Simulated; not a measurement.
# CdCu4P2, r2SCAN: a self-consistent calculation at fixed positions

Program: an electronic-structure code (development build), plane waves with its own PAW datasets. The cell is a known structure type with other elements put in, then strained and with its atoms displaced. It was generated, and needn't be a real material.

## Input

Lengths are in Å, energies in eV and positions fractional. Keys for the starting density, mixing and convergence are left out.

```yaml
crystal:
  lattice:
    - [2.686705, 4.513651, 0.082422]
    - [-2.657837, 4.496984, -0.005278]
    - [-2.528605, 1.563955, 8.156552]
  atoms:
    - { symbol: Cd, position: [0.922855, 0.059619, 0.006861] }
    - { symbol: Cu, position: [0.403182, 0.195369, 0.198497] }
    - { symbol: Cu, position: [0.619081, 0.825385, 0.83298] }
    - { symbol: P, position: [0.088865, 0.826997, 0.270477] }
    - { symbol: P, position: [0.9107, 0.168633, 0.722405] }
    - { symbol: Cu, position: [0.25381, 0.581807, 0.653746] }
    - { symbol: Cu, position: [0.807587, 0.427946, 0.379414] }
kpoints:
  mp_grid: { grid: [4, 4, 3], shift: [0.0, 0.5, 0.5] }
magnetization:
  spin_polarized: false
scf:
  occupations: { method: cold, width: 0.0283 }
  lower_state_search: "off"
hamiltonian:
  pseudopotentials: { kind: paw }
  xc: r2scan
basis:
  ecutwfc: 500
```

## Result

- Free energy: -36302.5980 eV per cell, -5186.0854 eV per atom (its zero depends on the PAW datasets)
- Energy extrapolated to zero smearing: -36302.5980 eV per cell
- Valence electrons: 106
- k-points at the start of the run: 24
- Spin: not polarised

Electrons near each atom are the smooth valence density's integral over a sphere (radii in Å: Cd 1.40, Cu 1.40, P 1.39). The spheres may overlap, only waves up to 11 Å⁻¹ are summed, and the values aren't ionic charges.

| Atom | Electrons |
|---|---|
| Cd 1 | 19.00 |
| Cu 2 | 17.88 |
| Cu 3 | 17.90 |
| P 4 | 4.35 |
| P 5 | 4.18 |
| Cu 6 | 17.84 |
| Cu 7 | 17.87 |

Long-wave Fourier components of the smooth valence density, as its integral over the cell times exp(-iG·r), in electrons:

| h k l | d, Å | Re | Im |
|---|---|---|---|
| 0 0 1 | 8.183 | 8.64 | 0.14 |
| 1 0 0 | 4.559 | -0.31 | 8.46 |
| 0 1 1 | 4.489 | 5.33 | -3.81 |
| 1 1 0 | 4.418 | 2.63 | 3.62 |
| 0 1 0 | 4.322 | 1.97 | -5.82 |
| 1 0 -1 | 4.261 | -3.38 | 10.8 |
| 1 1 1 | 4.252 | -8.54 | 10.5 |
| 0 0 2 | 4.092 | -15.9 | 3.64 |
| 1 0 1 | 3.752 | 1.92 | 5.19 |
| 0 1 2 | 3.638 | -0.72 | -3.56 |
| 1 1 -1 | 3.602 | 3.37 | 1.30 |
| 0 1 -1 | 3.384 | 68.4 | -1.53 |
| 1 1 2 | 3.348 | 61.7 | -20.7 |
| 1 0 -2 | 3.299 | 66.3 | 12.1 |

This state isn't known to be the ground state.
